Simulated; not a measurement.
# Ca4Cd2As4, PBE: a self-consistent calculation at fixed positions

Program: an electronic-structure code (development build), plane waves with its own PAW datasets. The cell is a slab in vacuum. It was generated, and needn't be a real material.

## Input

Lengths are in Å, energies in eV and positions fractional. Keys for the starting density, mixing and convergence are left out.

```yaml
crystal:
  lattice:
    - [7.030334, 0.0, 0.0]
    - [-0.054292, -8.483697, 0.0]
    - [0.0, 0.0, 22.20206366]
  atoms:
    - { symbol: Ca, position: [0.416879, 0.449504, 0.42620111] }
    - { symbol: Ca, position: [0.943239, 0.671925, 0.5055126] }
    - { symbol: Ca, position: [0.718321, 0.145946, 0.45580957] }
    - { symbol: Ca, position: [0.234546, 0.97256, 0.48409664] }
    - { symbol: Cd, position: [0.613482, 0.909441, 0.57379889] }
    - { symbol: Cd, position: [0.058657, 0.316197, 0.54296654] }
    - { symbol: As, position: [0.948049, 0.986864, 0.5694857] }
    - { symbol: As, position: [0.446738, 0.218826, 0.54968005] }
    - { symbol: As, position: [0.01025, 0.400854, 0.44595069] }
    - { symbol: As, position: [0.470884, 0.685748, 0.50364164] }
kpoints:
  mp_grid: { grid: [3, 2, 1], shift: [0.0, 0.0, 0.0] }
magnetization:
  spin_polarized: false
scf:
  occupations: { method: fermi_dirac }
hamiltonian:
  pseudopotentials: { kind: paw }
  xc: pbe
basis:
  ecutwfc: 420
efield:
  axis: 3
  dipole_correction: true
```

## Result

- Free energy: -43201.9072 eV per cell, -4320.1907 eV per atom (its zero depends on the PAW datasets)
- Energy extrapolated to zero smearing: -43201.8551 eV per cell
- Valence electrons: 140
- k-points at the start of the run: 4
- Spin: not polarised

Electrons near each atom are the smooth valence density's integral over a sphere (radii in Å: Ca 1.40, Cd 1.40, As 1.40). The spheres may overlap, only waves up to 11 Å⁻¹ are summed, and the values aren't ionic charges.

| Atom | Electrons |
|---|---|
| Ca 1 | 8.45 |
| Ca 2 | 8.42 |
| Ca 3 | 8.42 |
| Ca 4 | 8.49 |
| Cd 5 | 18.78 |
| Cd 6 | 18.82 |
| As 7 | 14.05 |
| As 8 | 13.88 |
| As 9 | 14.24 |
| As 10 | 13.99 |

Long-wave Fourier components of the smooth valence density, as the integral over the cell of the density times exp(-iG·r), in electrons:

| h k l | d, Å | Re | Im |
|---|---|---|---|
| 0 0 1 | 22.202 | -131 | 12.8 |
| 0 0 2 | 11.101 | 107 | -23.0 |
| 0 1 0 | 8.484 | 9.58 | -15.6 |
| 0 1 1 | 7.925 | -10.4 | 31.2 |
| 0 1 -1 | 7.925 | -5.49 | -2.58 |
| 0 0 3 | 7.401 | -74.2 | 28.7 |
| 1 0 0 | 7.030 | 3.21 | 0.39 |
| 0 1 2 | 6.741 | 7.23 | -40.1 |
| 0 1 -2 | 6.741 | -0.23 | 18.7 |
| 1 0 1 | 6.702 | -8.19 | -0.61 |
| 1 0 -1 | 6.702 | 1.38 | 1.82 |
| 1 0 2 | 5.939 | 11.8 | -1.02 |
| 1 0 -2 | 5.939 | -4.12 | -5.52 |
| 0 1 3 | 5.577 | -0.74 | 39.6 |

This state isn't known to be the ground state.
